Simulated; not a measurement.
# Bi2IO4Lu, LDA: a self-consistent calculation at fixed positions

Program: an electronic-structure code (development build), plane waves with its own PAW datasets. The cell is strained, with displaced atoms. It was generated, and needn't be a real material.

## Input

Lengths are in Å, energies in eV and positions fractional. Keys for the starting density, mixing and convergence are left out.

```yaml
crystal:
  lattice:
    - [3.915266, 0.014807, -0.004388]
    - [0.014807, 3.953273, -0.003559]
    - [-0.010818, -0.008773, 9.628946]
  atoms:
    - { symbol: Bi, position: [0.482025, 0.524526, 0.745789] }
    - { symbol: Bi, position: [0.492632, 0.472137, 0.252451] }
    - { symbol: I, position: [0.950001, 0.040504, 0.486368] }
    - { symbol: O, position: [0.502905, 0.008374, 0.884649] }
    - { symbol: O, position: [0.014429, 0.524947, 0.850818] }
    - { symbol: O, position: [0.484052, 0.006004, 0.159264] }
    - { symbol: O, position: [0.00437, 0.507965, 0.132363] }
    - { symbol: Lu, position: [0.025036, 0.923709, 0.990862] }
kpoints:
  mp_grid: { grid: [5, 5, 2], shift: [0.0, 0.0, 0.5] }
magnetization:
  spin_polarized: false
scf:
  occupations: { method: gaussian, width: 0.033 }
  lower_state_search: "off"
hamiltonian:
  pseudopotentials: { kind: paw }
  xc: lda
basis:
  ecutwfc: 420
```

## Result

- Free energy: -48246.0173 eV per cell, -6030.7522 eV per atom (its zero depends on the PAW datasets)
- Energy extrapolated to zero smearing: -48246.0173 eV per cell
- Valence electrons: 96
- k-points at the start of the run: 25
- Spin: not polarised

Electrons near each atom are the smooth valence density's integral over a sphere (radii in Å: Bi 1.40, I 1.40, O 0.95, Lu 1.40). The spheres may overlap, only waves up to 11 Å⁻¹ are summed, and the values aren't ionic charges.

| Atom | Electrons |
|---|---|
| Bi 1 | 12.71 |
| Bi 2 | 12.84 |
| I 3 | 15.11 |
| O 4 | 5.64 |
| O 5 | 5.72 |
| O 6 | 5.67 |
| O 7 | 5.66 |
| Lu 8 | 23.16 |

Long-wave Fourier components of the smooth valence density, as its integral over the cell times exp(-iG·r), in electrons:

| h k l | d, Å | Re | Im |
|---|---|---|---|
| 0 0 1 | 9.629 | 22.2 | -0.75 |
| 0 0 2 | 4.814 | 8.28 | 4.67 |
| 0 1 0 | 3.953 | 9.99 | 6.35 |
| 1 0 0 | 3.915 | 11.5 | -1.83 |
| 0 1 -1 | 3.659 | 10.4 | 13.2 |
| 0 1 1 | 3.655 | 1.94 | 10.8 |
| 1 0 -1 | 3.630 | 7.13 | -8.53 |
| 1 0 1 | 3.624 | 8.84 | -5.69 |
| 0 0 3 | 3.210 | -7.16 | 2.30 |
| 0 1 -2 | 3.058 | 42.1 | 1.12 |
| 0 1 2 | 3.053 | 40.5 | 9.55 |
| 1 0 -2 | 3.041 | 42.5 | -1.16 |
| 1 0 2 | 3.034 | 41.5 | 5.12 |
| 1 1 0 | 2.792 | 22.4 | 8.49 |

This state isn't known to be the ground state.
